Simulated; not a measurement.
# SH2, PBE: a self-consistent calculation at fixed positions

Program: an electronic-structure code (development build), plane waves with its own PAW datasets. The system is an isolated atom, molecule or cluster in a periodic box.

## Input

Lengths are in Å, energies in eV and positions fractional. Keys for the starting density, mixing and convergence are left out.

```yaml
crystal:
  lattice:
    - [13.111737, 0.0, 0.0]
    - [0.0, 12.54734, 0.0]
    - [0.0, 0.0, 12.830888]
  atoms:
    - { symbol: S, position: [0.481889656, 0.463959547, 0.466746121] }
    - { symbol: H, position: [0.556011689, 0.536040453, 0.453706547] }
    - { symbol: H, position: [0.443988311, 0.521286903, 0.546293453] }
kpoints:
  mp_grid: { grid: [1, 1, 1], shift: [0.0, 0.0, 0.0] }
magnetization:
  spin_polarized: false
scf:
  occupations: { method: fermi_dirac }
  lower_state_search: "off"
hamiltonian:
  pseudopotentials: { kind: paw }
  xc: pbe
basis:
  ecutwfc: 420
```

## Result

- Free energy: -934.0900 eV per cell, -311.3633 eV per atom (its zero depends on the PAW datasets)
- Energy extrapolated to zero smearing: -934.0900 eV per cell
- Valence electrons: 8
- k-points at the start of the run: 1
- Spin: not polarised

Electrons near each atom are the smooth valence density's integral over a sphere (radii in Å: S 1.32, H 0.66). The spheres may overlap, only waves up to 11 Å⁻¹ are summed, and the values aren't ionic charges.

| Atom | Electrons |
|---|---|
| S 1 | 5.63 |
| H 2 | 0.76 |
| H 3 | 0.76 |

Long-wave Fourier components of the smooth valence density, as its integral over the cell times exp(-iG·r), in electrons:

| h k l | d, Å | Re | Im |
|---|---|---|---|
| 1 0 0 | 13.112 | -7.53 | -0.67 |
| 0 0 1 | 12.831 | -7.46 | -1.23 |
| 0 1 0 | 12.547 | -7.47 | -1.01 |
| 1 0 1 | 9.171 | 7.01 | 1.77 |
| 1 0 -1 | 9.171 | 7.05 | -0.54 |
| 1 1 0 | 9.065 | 6.90 | 1.60 |
| 1 -1 0 | 9.065 | 7.17 | -0.34 |
| 0 1 1 | 8.971 | 6.76 | 2.08 |
| 0 1 -1 | 8.971 | 7.17 | -0.19 |
| 1 1 1 | 7.404 | -6.23 | -2.50 |
| 1 1 -1 | 7.404 | -6.64 | -0.47 |
| 1 -1 1 | 7.404 | -6.87 | -0.80 |
| 1 -1 -1 | 7.404 | -6.50 | 1.45 |
| 2 0 0 | 6.556 | 6.30 | 1.16 |

This state isn't known to be the ground state.
